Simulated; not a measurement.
# Ba3Cr2S8, PBE +U: a self-consistent calculation at fixed positions

Program: an electronic-structure code (development build), plane waves with its own PAW datasets. The cell is a known structure type with other elements put in, at an estimated volume. It was generated, and needn't be a real material.

## Input

Lengths are in Å, energies in eV and positions fractional. Keys for the starting density, mixing and convergence are left out.

```yaml
crystal:
  lattice:
    - [6.56220765, 0.0, 0.0]
    - [-3.28110382, 5.68305092, 0.0]
    - [-3.28110382, 1.89435398, 8.21372214]
  atoms:
    - { symbol: Ba, position: [0.0, 0.0, 0.0] }
    - { symbol: Cr, position: [0.40708, 0.59292, 0.22124], spin: 3.0 }
    - { symbol: Cr, position: [0.59292, 0.40708, 0.77876], spin: 3.0 }
    - { symbol: Ba, position: [0.20692, 0.79308, 0.62076] }
    - { symbol: Ba, position: [0.79308, 0.20692, 0.37924] }
    - { symbol: S, position: [0.72713, 0.75812, 0.69614] }
    - { symbol: S, position: [0.24188, 0.27287, 0.69614] }
    - { symbol: S, position: [0.72713, 0.27287, 0.69614] }
    - { symbol: S, position: [0.75812, 0.72713, 0.30386] }
    - { symbol: S, position: [0.27287, 0.24188, 0.30386] }
    - { symbol: S, position: [0.27287, 0.72713, 0.30386] }
    - { symbol: S, position: [0.32914, 0.67086, 0.98742] }
    - { symbol: S, position: [0.67086, 0.32914, 0.01258] }
kpoints:
  mp_grid: { grid: [3, 3, 3], shift: [0.0, 0.0, 0.5] }
magnetization:
  spin_polarized: true
scf:
  occupations: { method: cold, width: 0.0629 }
  lower_state_search: "off"
hamiltonian:
  pseudopotentials: { kind: paw }
  xc: pbe
  hubbard:
    projectors: all-electron-ortho-atomic
    sites: [{ species: Cr, l: d, u_eff: 1.19 }]
basis:
  ecutwfc: 420
```

## Result

- Free energy: -31831.2226 eV per cell, -2448.5556 eV per atom (its zero depends on the PAW datasets)
- Energy extrapolated to zero smearing: -31831.2193 eV per cell
- Valence electrons: 106
- k-points at the start of the run: 14 (the crystal's symmetry wasn't imposed)
- Spin: collinear
- Total spin moment of the cell: about 2.0 μB

Electrons near each atom are the smooth valence density's integral over a sphere (radii in Å: Ba 1.40, Cr 1.40, S 1.32). The spheres may overlap, only waves up to 11 Å⁻¹ are summed, and the values aren't ionic charges. The spin moments are the program's own, from other spheres that don't overlap.

| Atom | Electrons | Spin moment, μB |
|---|---|---|
| Ba 1 | 7.34 | 0.01 |
| Cr 2 | 15.30 | 0.76 |
| Cr 3 | 15.30 | 0.76 |
| Ba 4 | 7.36 | 0.01 |
| Ba 5 | 7.36 | 0.01 |
| S 6 | 5.61 | -0.01 |
| S 7 | 5.61 | -0.01 |
| S 8 | 5.61 | -0.01 |
| S 9 | 5.61 | -0.01 |
| S 10 | 5.61 | -0.01 |
| S 11 | 5.61 | -0.01 |
| S 12 | 5.63 | -0.01 |
| S 13 | 5.63 | -0.01 |

Long-wave Fourier components of the smooth valence density, as its integral over the cell times exp(-iG·r), in electrons:

| h k l | d, Å | Re | Im |
|---|---|---|---|
| 0 0 1 | 8.214 | 0.96 | 0.00 |
| 0 1 0 | 5.538 | -16.6 | 0.00 |
| 1 0 0 | 5.538 | -16.6 | 0.00 |
| 1 -1 -1 | 5.538 | -16.6 | 0.00 |
| 0 1 1 | 5.160 | 8.97 | 0.00 |
| 1 0 -1 | 5.160 | 8.97 | 0.00 |
| 1 -1 0 | 5.160 | 8.97 | 0.00 |
| 0 1 -1 | 4.177 | -14.9 | 0.00 |
| 1 0 1 | 4.177 | -14.9 | 0.00 |
| 1 -1 -2 | 4.177 | -14.9 | 0.00 |
| 0 0 2 | 4.107 | -25.5 | 0.00 |
| 0 1 2 | 3.723 | 27.2 | 0.00 |
| 1 -1 1 | 3.723 | 27.2 | 0.00 |
| 1 0 -2 | 3.723 | 27.2 | 0.00 |

This state isn't known to be the ground state.
